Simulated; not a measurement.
# CdSnW2S4, PBE: a self-consistent calculation at fixed positions

Program: an electronic-structure code (development build), plane waves with its own PAW datasets. The cell is a known structure type with other elements put in, at an estimated volume. It was generated, and needn't be a real material.

## Input

Lengths are in Å, energies in eV and positions fractional. Keys for the starting density, mixing and convergence are left out.

```yaml
crystal:
  lattice:
    - [4.490418, 4.557663, 0.0]
    - [4.490418, -4.557663, 0.0]
    - [4.497288, 0.0, -4.52406]
  atoms:
    - { symbol: Cd, position: [0.0054, 0.9946, 0.5] }
    - { symbol: Sn, position: [0.25505, 0.74495, 0.0] }
    - { symbol: W, position: [0.7966, 0.2034, 0.0] }
    - { symbol: W, position: [0.5373, 0.4627, 0.5] }
    - { symbol: S, position: [0.6156, 0.8502, 0.9741] }
    - { symbol: S, position: [0.1498, 0.3844, 0.0259] }
    - { symbol: S, position: [0.3335, 0.0803, 0.5618] }
    - { symbol: S, position: [0.9197, 0.6665, 0.4382] }
kpoints:
  mp_grid: { grid: [4, 4, 4], shift: [0.5, 0.5, 0.0] }
magnetization:
  spin_polarized: false
scf:
  occupations: { method: fermi_dirac }
  lower_state_search: "off"
hamiltonian:
  pseudopotentials: { kind: paw }
  xc: pbe
basis:
  ecutwfc: 420
```

## Result

- Free energy: -38648.3554 eV per cell, -4831.0444 eV per atom (its zero depends on the PAW datasets)
- Energy extrapolated to zero smearing: -38648.2067 eV per cell
- Valence electrons: 86
- k-points at the start of the run: 22
- Spin: not polarised

Electrons near each atom are the smooth valence density's integral over a sphere (radii in Å: Cd 1.40, Sn 1.40, W 1.40, S 1.32). The spheres may overlap, only waves up to 11 Å⁻¹ are summed, and the values aren't ionic charges.

| Atom | Electrons |
|---|---|
| Cd 1 | 18.94 |
| Sn 2 | 12.72 |
| W 3 | 11.90 |
| W 4 | 12.02 |
| S 5 | 5.47 |
| S 6 | 5.47 |
| S 7 | 5.48 |
| S 8 | 5.48 |

Long-wave Fourier components of the smooth valence density, as its integral over the cell times exp(-iG·r), in electrons:

| h k l | d, Å | Re | Im |
|---|---|---|---|
| 0 1 1 | 5.226 | -4.64 | 5.04 |
| 1 0 1 | 5.226 | -4.64 | -5.04 |
| 0 1 0 | 5.221 | 10.2 | 1.09 |
| 1 0 0 | 5.221 | 10.2 | -1.09 |
| 1 -1 0 | 4.558 | 7.11 | 0.56 |
| 0 0 1 | 4.524 | -5.36 | 0.00 |
| 1 1 1 | 4.490 | -5.37 | 0.00 |
| 1 -1 1 | 3.211 | -35.3 | 20.3 |
| 1 -1 -1 | 3.211 | -35.3 | 20.3 |
| 0 2 1 | 3.199 | -36.5 | 1.77 |
| 2 0 1 | 3.199 | -36.5 | -1.77 |
| 1 1 2 | 3.189 | 27.5 | 0.00 |
| 1 1 0 | 3.185 | 27.5 | 0.00 |
| 1 -2 -1 | 2.743 | -11.5 | -0.89 |

This state isn't known to be the ground state.
